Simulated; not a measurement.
# Mn2Co4O8, r2SCAN: a self-consistent calculation at fixed positions

Program: an electronic-structure code (development build), plane waves with its own PAW datasets. The cell is a known structure type with other elements put in, at an estimated volume. It was generated, and needn't be a real material.

## Input

Lengths are in Å, energies in eV and positions fractional. Keys for the starting density, mixing and convergence are left out.

```yaml
crystal:
  lattice:
    - [0.0, 4.0099961, 4.0099961]
    - [4.0099961, 0.0, 4.0099961]
    - [4.0099961, 4.0099961, 0.0]
  atoms:
    - { symbol: Mn, position: [0.375, 0.375, 0.375] }
    - { symbol: Mn, position: [0.625, 0.625, 0.625] }
    - { symbol: Co, position: [0.0, 0.0, 0.0] }
    - { symbol: Co, position: [0.5, 0.0, 0.0] }
    - { symbol: Co, position: [0.0, 0.0, 0.5] }
    - { symbol: Co, position: [0.0, 0.5, 0.0] }
    - { symbol: O, position: [0.23872, 0.23872, 0.23872] }
    - { symbol: O, position: [0.21615, 0.76128, 0.76128] }
    - { symbol: O, position: [0.23872, 0.23872, 0.78386] }
    - { symbol: O, position: [0.76128, 0.21615, 0.76128] }
    - { symbol: O, position: [0.78386, 0.23872, 0.23872] }
    - { symbol: O, position: [0.76128, 0.76128, 0.76128] }
    - { symbol: O, position: [0.23872, 0.78386, 0.23872] }
    - { symbol: O, position: [0.76128, 0.76128, 0.21615] }
kpoints:
  mp_grid: { grid: [4, 4, 4], shift: [0.0, 0.0, 0.0] }
magnetization:
  spin_polarized: false
scf:
  occupations: { method: cold, width: 0.0634 }
  lower_state_search: "off"
hamiltonian:
  pseudopotentials: { kind: paw }
  xc: r2scan
basis:
  ecutwfc: 500
```

## Result

- Free energy: -32878.3967 eV per cell, -2348.4569 eV per atom (its zero depends on the PAW datasets)
- Energy extrapolated to zero smearing: -32878.3905 eV per cell
- Valence electrons: 146
- k-points at the start of the run: 8
- Spin: not polarised

Electrons near each atom are the smooth valence density's integral over a sphere (radii in Å: Mn 1.40, Co 1.39, O 0.95). The spheres may overlap, only waves up to 11 Å⁻¹ are summed, and the values aren't ionic charges.

| Atom | Electrons |
|---|---|
| Mn 1 | 15.22 |
| Mn 2 | 15.22 |
| Co 3 | 17.83 |
| Co 4 | 17.83 |
| Co 5 | 17.83 |
| Co 6 | 17.83 |
| O 7 | 5.79 |
| O 8 | 5.79 |
| O 9 | 5.79 |
| O 10 | 5.79 |
| O 11 | 5.79 |
| O 12 | 5.79 |
| O 13 | 5.79 |
| O 14 | 5.79 |

Long-wave Fourier components of the smooth valence density, as its integral over the cell times exp(-iG·r), in electrons:

| h k l | d, Å | Re | Im |
|---|---|---|---|
| 0 0 1 | 4.630 | 16.2 | 0.00 |
| 0 1 0 | 4.630 | 16.2 | 0.00 |
| 1 0 0 | 4.630 | 16.2 | 0.00 |
| 1 1 1 | 4.630 | -16.2 | 0.00 |
| 0 1 -1 | 2.836 | 20.6 | 0.00 |
| 1 0 -1 | 2.836 | 20.6 | 0.00 |
| 1 1 2 | 2.836 | -20.6 | 0.00 |
| 1 2 1 | 2.836 | -20.6 | 0.00 |
| 1 -1 0 | 2.836 | 20.6 | 0.00 |
| 2 1 1 | 2.836 | -20.6 | 0.00 |
| 0 1 2 | 2.418 | 33.8 | 0.00 |
| 0 2 1 | 2.418 | 33.8 | 0.00 |
| 1 0 2 | 2.418 | 33.8 | 0.00 |
| 1 2 2 | 2.418 | 33.8 | 0.00 |

This state isn't known to be the ground state.
